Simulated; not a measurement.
# CsHgF3, PBE: a self-consistent calculation at fixed positions

Program: an electronic-structure code (development build), plane waves with its own PAW datasets. The cell is a slab in vacuum. It was generated, and needn't be a real material.

## Input

Lengths are in Å, energies in eV and positions fractional. Keys for the starting density, mixing and convergence are left out.

```yaml
crystal:
  lattice:
    - [4.579857, 0.0, 0.0]
    - [0.032423, 4.724318, 0.0]
    - [0.0, 0.0, 19.61031835]
  atoms:
    - { symbol: Cs, position: [0.972329, 0.93942, 0.56655472] }
    - { symbol: Hg, position: [0.446947, 0.445409, 0.45227138] }
    - { symbol: F, position: [0.956714, 0.525514, 0.44868311] }
    - { symbol: F, position: [0.501872, 0.032145, 0.43344528] }
    - { symbol: F, position: [0.524831, 0.520236, 0.55732276] }
kpoints:
  mp_grid: { grid: [4, 4, 1], shift: [0.5, 0.0, 0.0] }
magnetization:
  spin_polarized: false
scf:
  occupations: { method: fermi_dirac }
  lower_state_search: "off"
hamiltonian:
  pseudopotentials: { kind: paw }
  xc: pbe
efield:
  axis: 3
  dipole_correction: true
  amplitude: 0.25
basis:
  ecutwfc: 420
```

## Result

- Free energy: -21909.7060 eV per cell, -4381.9412 eV per atom (its zero depends on the PAW datasets)
- Energy extrapolated to zero smearing: -21909.7060 eV per cell
- Valence electrons: 50
- k-points at the start of the run: 8
- Spin: not polarised

Electrons near each atom are the smooth valence density's integral over a sphere (radii in Å: Cs 1.40, Hg 1.40, F 0.96). The spheres may overlap, only waves up to 11 Å⁻¹ are summed, and the values aren't ionic charges.

| Atom | Electrons |
|---|---|
| Cs 1 | 6.68 |
| Hg 2 | 18.53 |
| F 3 | 6.63 |
| F 4 | 6.67 |
| F 5 | 6.68 |

Long-wave Fourier components of the smooth valence density, as its integral over the cell times exp(-iG·r), in electrons:

| h k l | d, Å | Re | Im |
|---|---|---|---|
| 0 0 1 | 19.610 | -46.4 | -5.01 |
| 0 0 2 | 9.805 | 36.4 | 9.62 |
| 0 0 3 | 6.537 | -22.3 | -13.4 |
| 0 0 4 | 4.903 | 7.25 | 15.7 |
| 0 1 0 | 4.724 | -16.5 | -2.78 |
| 0 1 1 | 4.593 | 13.2 | 6.29 |
| 0 1 -1 | 4.593 | 18.9 | -0.86 |
| 1 0 0 | 4.580 | -16.3 | -1.44 |
| 1 0 1 | 4.460 | 13.7 | 6.27 |
| 1 0 -1 | 4.460 | 17.0 | -3.38 |
| 0 1 2 | 4.256 | -9.30 | -9.02 |
| 0 1 -2 | 4.256 | -19.6 | 4.08 |
| 1 0 2 | 4.149 | -9.70 | -9.93 |
| 1 0 -2 | 4.149 | -15.7 | 7.09 |

This state isn't known to be the ground state.
